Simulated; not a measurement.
# Cu2Ca3Zn2P4, PBE: a self-consistent calculation at fixed positions

Program: an electronic-structure code (development build), plane waves with its own PAW datasets. The cell is strained, with displaced atoms. It was generated, and needn't be a real material.

## Input

Lengths are in Å, energies in eV and positions fractional. Keys for the starting density, mixing and convergence are left out.

```yaml
crystal:
  lattice:
    - [4.034877, -0.023727, -0.028598]
    - [-2.037987, 3.492478, -0.00073]
    - [-0.10353, -0.062825, 14.372005]
  atoms:
    - { symbol: Cu, position: [0.359767, 0.636821, 0.136603] }
    - { symbol: Cu, position: [0.636999, 0.361604, 0.871594] }
    - { symbol: Ca, position: [0.962999, 0.007773, 0.013638] }
    - { symbol: Zn, position: [0.360067, 0.70103, 0.580998] }
    - { symbol: Zn, position: [0.630781, 0.28738, 0.438116] }
    - { symbol: P, position: [0.415153, 0.688079, 0.870883] }
    - { symbol: P, position: [0.671956, 0.381963, 0.150932] }
    - { symbol: Ca, position: [0.975187, 0.948714, 0.259609] }
    - { symbol: Ca, position: [0.034964, 0.096678, 0.740249] }
    - { symbol: P, position: [0.335485, 0.692831, 0.390387] }
    - { symbol: P, position: [0.564502, 0.282253, 0.615064] }
kpoints:
  mp_grid: { grid: [5, 5, 2], shift: [0.0, 0.5, 0.0] }
magnetization:
  spin_polarized: false
scf:
  occupations: { method: fermi_dirac }
  lower_state_search: "off"
hamiltonian:
  pseudopotentials: { kind: paw }
  xc: pbe
basis:
  ecutwfc: 420
```

## Result

- Free energy: -28367.2975 eV per cell, -2578.8452 eV per atom (its zero depends on the PAW datasets)
- Energy extrapolated to zero smearing: -28367.2887 eV per cell
- Valence electrons: 112
- k-points at the start of the run: 26
- Spin: not polarised

Electrons near each atom are the smooth valence density's integral over a sphere (radii in Å: Cu 1.40, Ca 1.40, Zn 1.40, P 1.39). The spheres may overlap, only waves up to 11 Å⁻¹ are summed, and the values aren't ionic charges.

| Atom | Electrons |
|---|---|
| Cu 1 | 18.97 |
| Cu 2 | 18.98 |
| Ca 3 | 8.54 |
| Zn 4 | 11.54 |
| Zn 5 | 11.42 |
| P 6 | 5.12 |
| P 7 | 5.05 |
| Ca 8 | 8.64 |
| Ca 9 | 8.60 |
| P 10 | 4.68 |
| P 11 | 4.86 |

Long-wave Fourier components of the smooth valence density, as its integral over the cell times exp(-iG·r), in electrons:

| h k l | d, Å | Re | Im |
|---|---|---|---|
| 0 0 1 | 14.370 | 11.3 | -0.51 |
| 0 0 2 | 7.185 | 1.35 | -2.74 |
| 0 0 3 | 4.790 | -23.7 | 2.00 |
| 0 0 4 | 3.593 | -25.4 | 3.63 |
| 1 -1 0 | 3.509 | 0.29 | 2.69 |
| 0 1 0 | 3.480 | -11.5 | -1.70 |
| 1 0 0 | 3.473 | -20.1 | 0.32 |
| 1 -1 -1 | 3.415 | -0.08 | 2.32 |
| 1 -1 1 | 3.402 | 23.4 | 1.69 |
| 0 1 -1 | 3.389 | -19.6 | 0.97 |
| 1 0 -1 | 3.388 | 11.4 | 5.11 |
| 0 1 1 | 3.376 | 11.1 | 0.08 |
| 1 0 1 | 3.363 | -5.32 | 0.85 |
| 1 -1 -2 | 3.163 | -44.7 | -0.99 |

This state isn't known to be the ground state.
